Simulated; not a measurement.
# Ge4La4, a composed functional: a self-consistent calculation at fixed positions

Program: an electronic-structure code (development build), plane waves with its own PAW datasets. The cell is strained, with displaced atoms. It was generated, and needn't be a real material.

## Input

Lengths are in Å, energies in eV and positions fractional. Keys for the starting density, mixing and convergence are left out.

```yaml
crystal:
  lattice:
    - [4.511154, 0.03715, 0.071734]
    - [2.199489, -6.720026, 0.004384]
    - [-0.106129, -0.030852, -6.562122]
  atoms:
    - { symbol: Ge, position: [0.420397, 0.170687, 0.439491] }
    - { symbol: Ge, position: [0.558933, 0.814814, 0.957007] }
    - { symbol: Ge, position: [0.518959, 0.788173, 0.588531] }
    - { symbol: Ge, position: [0.34121, 0.186458, 0.069632] }
    - { symbol: La, position: [0.100173, 0.893619, 0.265548] }
    - { symbol: La, position: [0.939032, 0.037813, 0.749811] }
    - { symbol: La, position: [0.198793, 0.512748, 0.714654] }
    - { symbol: La, position: [0.755714, 0.442261, 0.277546] }
kpoints:
  mp_grid: { grid: [4, 3, 3], shift: [0.5, 0.5, 0.5] }
magnetization:
  spin_polarized: false
scf:
  occupations: { method: methfessel_paxton, width: 0.0406 }
  lower_state_search: "off"
hamiltonian:
  pseudopotentials: { kind: paw }
  xc:
    exchange: { pbe: { weight: 1.0, kappa: 0.637, mu: 0.1998 } }
    correlation: lda
basis:
  ecutwfc: 420
```

## Result

- Free energy: -42442.8489 eV per cell, -5305.3561 eV per atom (its zero depends on the PAW datasets)
- Energy extrapolated to zero smearing: -42442.8489 eV per cell
- Valence electrons: 100
- k-points at the start of the run: 18
- Spin: not polarised

Electrons near each atom are the smooth valence density's integral over a sphere (radii in Å: Ge 1.40, La 1.40). The spheres may overlap, only waves up to 11 Å⁻¹ are summed, and the values aren't ionic charges.

| Atom | Electrons |
|---|---|
| Ge 1 | 13.23 |
| Ge 2 | 13.24 |
| Ge 3 | 13.33 |
| Ge 4 | 13.17 |
| La 5 | 8.45 |
| La 6 | 8.39 |
| La 7 | 8.31 |
| La 8 | 8.32 |

Long-wave Fourier components of the smooth valence density, as its integral over the cell times exp(-iG·r), in electrons:

| h k l | d, Å | Re | Im |
|---|---|---|---|
| 0 1 0 | 6.738 | 17.8 | 2.10 |
| 0 0 1 | 6.559 | -3.11 | -0.04 |
| 0 1 1 | 4.721 | -11.4 | 0.04 |
| 0 1 -1 | 4.679 | 17.7 | 0.74 |
| 1 0 0 | 4.297 | -25.0 | -10.8 |
| 1 1 0 | 4.255 | -19.7 | -9.45 |
| 1 0 -1 | 3.651 | 4.49 | 0.00 |
| 1 1 -1 | 3.615 | -5.51 | -3.71 |
| 1 0 1 | 3.541 | -0.38 | -0.47 |
| 1 1 1 | 3.526 | -5.83 | -1.89 |
| 0 2 0 | 3.369 | -15.6 | 1.15 |
| 0 0 2 | 3.280 | 9.86 | -4.31 |
| 1 -1 0 | 3.208 | 5.62 | -0.06 |
| 1 2 0 | 3.157 | 16.3 | 6.31 |

This state isn't known to be the ground state.
